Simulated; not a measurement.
# Ta2La3F6, r2SCAN: a self-consistent calculation at fixed positions

Program: an electronic-structure code (development build), plane waves with its own PAW datasets. The cell is a known structure type with other elements put in, at an estimated volume. It was generated, and needn't be a real material.

## Input

Lengths are in Å, energies in eV and positions fractional. Keys for the starting density, mixing and convergence are left out.

```yaml
crystal:
  lattice:
    - [0.0, 4.134558, 0.0]
    - [4.134558, 0.0, 0.0]
    - [2.067279, 2.067279, -10.394133]
  atoms:
    - { symbol: Ta, position: [0.39941, 0.39941, 0.20118] }
    - { symbol: Ta, position: [0.60059, 0.60059, 0.79882] }
    - { symbol: La, position: [0.0, 0.0, 0.0] }
    - { symbol: La, position: [0.81779, 0.81779, 0.36442] }
    - { symbol: La, position: [0.18221, 0.18221, 0.63558] }
    - { symbol: F, position: [0.3034, 0.3034, 0.3932] }
    - { symbol: F, position: [0.6966, 0.6966, 0.6068] }
    - { symbol: F, position: [0.9132, 0.4132, 0.1736] }
    - { symbol: F, position: [0.4132, 0.9132, 0.1736] }
    - { symbol: F, position: [0.0868, 0.5868, 0.8264] }
    - { symbol: F, position: [0.5868, 0.0868, 0.8264] }
kpoints:
  mp_grid: { grid: [5, 5, 2], shift: [0.5, 0.5, 0.5] }
magnetization:
  spin_polarized: false
scf:
  occupations: { method: fermi_dirac }
  lower_state_search: "off"
hamiltonian:
  pseudopotentials: { kind: paw }
  xc: r2scan
basis:
  ecutwfc: 500
```

## Result

- Free energy: -43540.7833 eV per cell, -3958.2530 eV per atom (its zero depends on the PAW datasets)
- Energy extrapolated to zero smearing: -43540.5778 eV per cell
- Valence electrons: 101
- k-points at the start of the run: 15
- Spin: not polarised

Electrons near each atom are the smooth valence density's integral over a sphere (radii in Å: Ta 1.40, La 1.40, F 0.96). The spheres may overlap, only waves up to 11 Å⁻¹ are summed, and the values aren't ionic charges.

| Atom | Electrons |
|---|---|
| Ta 1 | 11.65 |
| Ta 2 | 11.65 |
| La 3 | 8.26 |
| La 4 | 8.34 |
| La 5 | 8.34 |
| F 6 | 6.78 |
| F 7 | 6.78 |
| F 8 | 6.82 |
| F 9 | 6.82 |
| F 10 | 6.82 |
| F 11 | 6.82 |

Long-wave Fourier components of the smooth valence density, as its integral over the cell times exp(-iG·r), in electrons:

| h k l | d, Å | Re | Im |
|---|---|---|---|
| 0 0 1 | 10.394 | 6.08 | 0.00 |
| 0 0 2 | 5.197 | -22.5 | 0.00 |
| 0 1 0 | 4.055 | -7.27 | 0.00 |
| 0 1 1 | 4.055 | -7.27 | 0.00 |
| 1 0 0 | 4.055 | -7.27 | 0.00 |
| 1 0 1 | 4.055 | -7.27 | 0.00 |
| 0 1 2 | 3.551 | 9.93 | 0.00 |
| 0 1 -1 | 3.551 | 9.93 | 0.00 |
| 1 0 2 | 3.551 | 9.93 | 0.00 |
| 1 0 -1 | 3.551 | 9.93 | 0.00 |
| 0 0 3 | 3.465 | -16.4 | 0.00 |
| 0 1 3 | 2.932 | 12.5 | 0.00 |
| 0 1 -2 | 2.932 | 12.5 | 0.00 |
| 1 0 3 | 2.932 | 12.5 | 0.00 |

This state isn't known to be the ground state.
